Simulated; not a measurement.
# S8Lu4Cd2, PBE: a self-consistent calculation at fixed positions

Program: an electronic-structure code (development build), plane waves with its own PAW datasets. The cell is strained, with displaced atoms. It was generated, and needn't be a real material.

## Input

Lengths are in Å, energies in eV and positions fractional. Keys for the starting density, mixing and convergence are left out.

```yaml
crystal:
  lattice:
    - [0.000255, 5.592452, 5.678606]
    - [5.583096, 0.011951, 5.66691]
    - [5.608015, 5.605674, -0.012968]
  atoms:
    - { symbol: S, position: [0.350519, 0.398557, 0.391616] }
    - { symbol: S, position: [0.30724, 0.90763, 0.875181] }
    - { symbol: S, position: [0.418467, 0.354125, 0.877155] }
    - { symbol: S, position: [0.869231, 0.362399, 0.901189] }
    - { symbol: S, position: [0.857376, 0.358733, 0.407037] }
    - { symbol: S, position: [0.914429, 0.851409, 0.859125] }
    - { symbol: S, position: [0.405085, 0.825428, 0.398991] }
    - { symbol: S, position: [0.863246, 0.897939, 0.372455] }
    - { symbol: Lu, position: [0.614675, 0.636343, 0.629215] }
    - { symbol: Lu, position: [0.143427, 0.643932, 0.61256] }
    - { symbol: Lu, position: [0.682213, 0.573157, 0.120029] }
    - { symbol: Lu, position: [0.664076, 0.118161, 0.595036] }
    - { symbol: Cd, position: [0.973173, 0.988493, 0.022585] }
    - { symbol: Cd, position: [0.253058, 0.239734, 0.283253] }
kpoints:
  mp_grid: { grid: [3, 3, 3], shift: [0.5, 0.0, 0.5] }
magnetization:
  spin_polarized: false
scf:
  occupations: { method: fermi_dirac }
  lower_state_search: "off"
hamiltonian:
  pseudopotentials: { kind: paw }
  xc: pbe
basis:
  ecutwfc: 420
```

## Result

- Free energy: -82673.6225 eV per cell, -5905.2588 eV per atom (its zero depends on the PAW datasets)
- Energy extrapolated to zero smearing: -82673.6221 eV per cell
- Valence electrons: 188
- k-points at the start of the run: 14
- Spin: not polarised

Electrons near each atom are the smooth valence density's integral over a sphere (radii in Å: S 1.32, Lu 1.40, Cd 1.40). The spheres may overlap, only waves up to 11 Å⁻¹ are summed, and the values aren't ionic charges.

| Atom | Electrons |
|---|---|
| S 1 | 5.41 |
| S 2 | 5.41 |
| S 3 | 5.28 |
| S 4 | 5.45 |
| S 5 | 5.48 |
| S 6 | 5.45 |
| S 7 | 5.47 |
| S 8 | 5.52 |
| Lu 9 | 22.78 |
| Lu 10 | 22.82 |
| Lu 11 | 22.81 |
| Lu 12 | 22.84 |
| Cd 13 | 19.19 |
| Cd 14 | 18.69 |

Long-wave Fourier components of the smooth valence density, as its integral over the cell times exp(-iG·r), in electrons:

| h k l | d, Å | Re | Im |
|---|---|---|---|
| 0 0 1 | 6.512 | -21.7 | 9.52 |
| 1 1 1 | 6.492 | -12.3 | -9.12 |
| 1 0 0 | 6.491 | -5.59 | 21.7 |
| 0 1 0 | 6.473 | -13.1 | 12.3 |
| 1 1 0 | 5.679 | 13.0 | 2.54 |
| 0 1 1 | 5.595 | -13.7 | -0.81 |
| 1 0 1 | 5.593 | 11.3 | 3.48 |
| 1 0 -1 | 3.995 | 30.3 | 10.8 |
| 0 1 -1 | 3.985 | 31.1 | -2.31 |
| 2 1 1 | 3.985 | 29.5 | -10.7 |
| 1 2 1 | 3.977 | 29.3 | 2.29 |
| 1 1 2 | 3.965 | 29.5 | -4.13 |
| 1 -1 0 | 3.947 | 27.4 | -5.38 |
| 1 1 -1 | 3.421 | 31.6 | -43.7 |

This state isn't known to be the ground state.
